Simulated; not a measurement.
# La2Ge4Si2Li, r2SCAN: a self-consistent calculation at fixed positions

Program: an electronic-structure code (development build), plane waves with its own PAW datasets. The cell is strained, with displaced atoms. It was generated, and needn't be a real material.

## Input

Lengths are in Å, energies in eV and positions fractional. Keys for the starting density, mixing and convergence are left out.

```yaml
crystal:
  lattice:
    - [4.043478, -0.048236, 0.008233]
    - [2.144287, -10.667452, -0.046058]
    - [-0.008678, -0.020817, -4.414392]
  atoms:
    - { symbol: La, position: [0.195737, 0.665312, 0.991076] }
    - { symbol: La, position: [0.849457, 0.327956, 0.029903] }
    - { symbol: Ge, position: [0.044456, 0.883205, 0.440367] }
    - { symbol: Ge, position: [0.920874, 0.111592, 0.436971] }
    - { symbol: Ge, position: [0.417659, 0.130379, 0.041793] }
    - { symbol: Ge, position: [0.55719, 0.870624, 0.974195] }
    - { symbol: Si, position: [0.244678, 0.439493, 0.535387] }
    - { symbol: Si, position: [0.719077, 0.569924, 0.525567] }
    - { symbol: Li, position: [0.923525, 0.014786, 0.003329] }
kpoints:
  mp_grid: { grid: [5, 2, 4], shift: [0.5, 0.5, 0.0] }
magnetization:
  spin_polarized: false
scf:
  occupations: { method: fermi_dirac }
  lower_state_search: "off"
hamiltonian:
  pseudopotentials: { kind: paw }
  xc: r2scan
basis:
  ecutwfc: 500
```

## Result

- Free energy: -31226.7831 eV per cell, -3469.6426 eV per atom (its zero depends on the PAW datasets)
- Energy extrapolated to zero smearing: -31226.7508 eV per cell
- Valence electrons: 89
- k-points at the start of the run: 20
- Spin: not polarised

Electrons near each atom are the smooth valence density's integral over a sphere (radii in Å: La 1.40, Ge 1.40, Si 1.40, Li 1.40). The spheres may overlap, only waves up to 11 Å⁻¹ are summed, and the values aren't ionic charges.

| Atom | Electrons |
|---|---|
| La 1 | 8.28 |
| La 2 | 8.27 |
| Ge 3 | 12.92 |
| Ge 4 | 13.06 |
| Ge 5 | 13.05 |
| Ge 6 | 12.87 |
| Si 7 | 3.33 |
| Si 8 | 3.35 |
| Li 9 | 3.71 |

Long-wave Fourier components of the smooth valence density, as its integral over the cell times exp(-iG·r), in electrons:

| h k l | d, Å | Re | Im |
|---|---|---|---|
| 0 1 0 | 10.641 | 25.2 | 0.00 |
| 0 2 0 | 5.320 | -0.14 | -0.93 |
| 0 0 1 | 4.414 | 12.1 | -9.84 |
| 0 1 1 | 4.091 | -5.40 | -8.08 |
| 0 1 -1 | 4.064 | 4.13 | 6.96 |
| 1 1 0 | 3.989 | 7.37 | 1.02 |
| 1 0 0 | 3.955 | 7.37 | 0.82 |
| 1 2 0 | 3.548 | -3.12 | 2.73 |
| 0 3 0 | 3.547 | -16.8 | -0.26 |
| 1 -1 0 | 3.477 | -3.66 | 3.35 |
| 0 2 1 | 3.413 | -12.4 | -0.71 |
| 0 2 -1 | 3.381 | -5.17 | -0.21 |
| 1 3 0 | 2.966 | 7.60 | 0.09 |
| 1 1 -1 | 2.963 | -28.8 | 3.06 |

This state isn't known to be the ground state.
